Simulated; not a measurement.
# TlClO4, PBE: a self-consistent calculation at fixed positions

Program: an electronic-structure code (development build), plane waves with its own PAW datasets. The cell is strained, with displaced atoms. It was generated, and needn't be a real material.

## Input

Lengths are in Å, energies in eV and positions fractional. Keys for the starting density, mixing and convergence are left out.

```yaml
crystal:
  lattice:
    - [-0.020679, 3.732519, 3.964743]
    - [3.784847, 0.066996, 3.877067]
    - [3.869061, 3.729058, -0.017219]
  atoms:
    - { symbol: Tl, position: [0.500951, 0.495496, 0.485149] }
    - { symbol: Cl, position: [0.013867, 0.021079, 0.988056] }
    - { symbol: O, position: [0.094568, 0.20916, 0.115542] }
    - { symbol: O, position: [0.566342, 0.165688, 0.131692] }
    - { symbol: O, position: [0.141508, 0.122131, 0.619399] }
    - { symbol: O, position: [0.133842, 0.625481, 0.111112] }
kpoints:
  mp_grid: { grid: [4, 4, 4], shift: [0.5, 0.5, 0.0] }
magnetization:
  spin_polarized: false
scf:
  occupations: { method: fermi_dirac }
  lower_state_search: "off"
hamiltonian:
  pseudopotentials: { kind: paw }
  xc: pbe
basis:
  ecutwfc: 420
```

## Result

- Free energy: -14780.4071 eV per cell, -2463.4012 eV per atom (its zero depends on the PAW datasets)
- Energy extrapolated to zero smearing: -14780.3767 eV per cell
- Valence electrons: 44
- k-points at the start of the run: 32
- Spin: not polarised

Electrons near each atom are the smooth valence density's integral over a sphere (radii in Å: Tl 1.40, Cl 1.28, O 0.95). The spheres may overlap, only waves up to 11 Å⁻¹ are summed, and the values aren't ionic charges.

| Atom | Electrons |
|---|---|
| Tl 1 | 11.08 |
| Cl 2 | 6.99 |
| O 3 | 5.41 |
| O 4 | 5.30 |
| O 5 | 5.54 |
| O 6 | 5.46 |

Long-wave Fourier components of the smooth valence density, as its integral over the cell times exp(-iG·r), in electrons:

| h k l | d, Å | Re | Im |
|---|---|---|---|
| 1 0 0 | 4.448 | 1.51 | -9.06 |
| 0 0 1 | 4.444 | 2.91 | -7.64 |
| 1 1 1 | 4.422 | 1.60 | 6.96 |
| 0 1 0 | 4.317 | -0.71 | -10.3 |
| 1 1 0 | 3.928 | 10.5 | -0.43 |
| 0 1 1 | 3.836 | 8.28 | 1.46 |
| 1 0 1 | 3.696 | 12.5 | 0.64 |
| 1 0 -1 | 2.783 | 9.14 | -2.17 |
| 2 1 1 | 2.717 | 8.94 | -2.06 |
| 1 2 1 | 2.708 | 9.55 | 2.18 |
| 1 1 2 | 2.685 | 8.40 | 2.56 |
| 0 1 -1 | 2.667 | 7.67 | -3.49 |
| 1 -1 0 | 2.639 | 8.07 | -0.11 |
| 2 1 0 | 2.376 | -7.38 | -6.20 |

This state isn't known to be the ground state.
